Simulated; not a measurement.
# Sc16Sb8, r2SCAN: a self-consistent calculation at fixed positions

Program: an electronic-structure code (development build), plane waves with its own PAW datasets. The cell is disordered. It was generated, and needn't be a real material.

## Input

Lengths are in Å, energies in eV and positions fractional. Keys for the starting density, mixing and convergence are left out.

```yaml
crystal:
  lattice:
    - [7.407677, -0.29782, -0.679075]
    - [-0.220252, 10.496283, 0.174652]
    - [-0.647152, 0.578621, 7.610252]
  atoms:
    - { symbol: Sc, position: [0.511601, 0.173756, 0.073558] }
    - { symbol: Sc, position: [0.322806, 0.471866, 0.076985] }
    - { symbol: Sc, position: [0.538969, 0.646854, 0.81692] }
    - { symbol: Sc, position: [0.843334, 0.725748, 0.603584] }
    - { symbol: Sc, position: [0.493526, 0.556126, 0.442934] }
    - { symbol: Sc, position: [0.867848, 0.441143, 0.449222] }
    - { symbol: Sc, position: [0.78151, 0.211286, 0.818798] }
    - { symbol: Sc, position: [0.206888, 0.795677, 0.836941] }
    - { symbol: Sc, position: [0.861809, 0.024345, 0.149209] }
    - { symbol: Sc, position: [0.430224, 0.367214, 0.75313] }
    - { symbol: Sc, position: [0.549961, 0.242404, 0.451849] }
    - { symbol: Sc, position: [0.889729, 0.058168, 0.540161] }
    - { symbol: Sc, position: [0.950255, 0.482444, 0.841856] }
    - { symbol: Sc, position: [0.139032, 0.071323, 0.898597] }
    - { symbol: Sc, position: [0.321073, 0.012683, 0.580643] }
    - { symbol: Sc, position: [0.35423, 0.920426, 0.221511] }
    - { symbol: Sb, position: [0.169561, 0.2579, 0.467186] }
    - { symbol: Sb, position: [0.702755, 0.459115, 0.084632] }
    - { symbol: Sb, position: [0.616448, 0.725562, 0.173195] }
    - { symbol: Sb, position: [0.059081, 0.266123, 0.113819] }
    - { symbol: Sb, position: [0.182502, 0.59138, 0.602311] }
    - { symbol: Sb, position: [0.565067, 0.914996, 0.911185] }
    - { symbol: Sb, position: [0.170238, 0.672983, 0.222039] }
    - { symbol: Sb, position: [0.893864, 0.788053, 0.001942] }
kpoints:
  mp_grid: { grid: [3, 2, 3], shift: [0.0, 0.5, 0.5] }
magnetization:
  spin_polarized: false
scf:
  occupations: { method: fermi_dirac }
  lower_state_search: "off"
hamiltonian:
  pseudopotentials: { kind: paw }
  xc: r2scan
basis:
  ecutwfc: 500
```

## Result

- Free energy: -86241.2502 eV per cell, -3593.3854 eV per atom (its zero depends on the PAW datasets)
- Energy extrapolated to zero smearing: -86240.7449 eV per cell
- Valence electrons: 296
- k-points at the start of the run: 9
- Spin: not polarised

Electrons near each atom are the smooth valence density's integral over a sphere (radii in Å: Sc 1.40, Sb 1.40). The spheres may overlap, only waves up to 11 Å⁻¹ are summed, and the values aren't ionic charges.

| Atom | Electrons |
|---|---|
| Sc 1 | 9.53 |
| Sc 2 | 9.61 |
| Sc 3 | 9.71 |
| Sc 4 | 9.44 |
| Sc 5 | 9.63 |
| Sc 6 | 9.51 |
| Sc 7 | 9.60 |
| Sc 8 | 9.64 |
| Sc 9 | 9.61 |
| Sc 10 | 9.56 |
| Sc 11 | 9.53 |
| Sc 12 | 9.43 |
| Sc 13 | 9.57 |
| Sc 14 | 9.57 |
| Sc 15 | 9.49 |
| Sc 16 | 9.49 |
| Sb 17 | 13.32 |
| Sb 18 | 13.32 |
| Sb 19 | 13.37 |
| Sb 20 | 13.34 |
| Sb 21 | 13.37 |
| Sb 22 | 13.38 |
| Sb 23 | 13.34 |
| Sb 24 | 13.39 |

Long-wave Fourier components of the smooth valence density, as the integral over the cell of the density times exp(-iG·r), in electrons:

| h k l | d, Å | Re | Im |
|---|---|---|---|
| 0 1 0 | 10.442 | -16.3 | 5.77 |
| 0 0 1 | 7.511 | 29.5 | -1.21 |
| 1 0 0 | 7.318 | -0.37 | -4.27 |
| 0 1 1 | 6.356 | 11.1 | 20.1 |
| 1 -1 0 | 6.129 | 4.68 | 6.87 |
| 0 1 -1 | 5.868 | 14.8 | 14.3 |
| 1 1 0 | 5.866 | 0.41 | -6.87 |
| 1 0 -1 | 5.763 | -6.10 | 16.4 |
| 1 -1 -1 | 5.277 | -6.33 | 9.75 |
| 0 2 0 | 5.221 | -8.64 | -13.2 |
| 1 1 -1 | 4.843 | 6.70 | -7.99 |
| 1 0 1 | 4.840 | -4.78 | 22.2 |
| 0 2 1 | 4.467 | -5.16 | 31.2 |
| 1 1 1 | 4.431 | -9.64 | -5.07 |

This state isn't known to be the ground state.
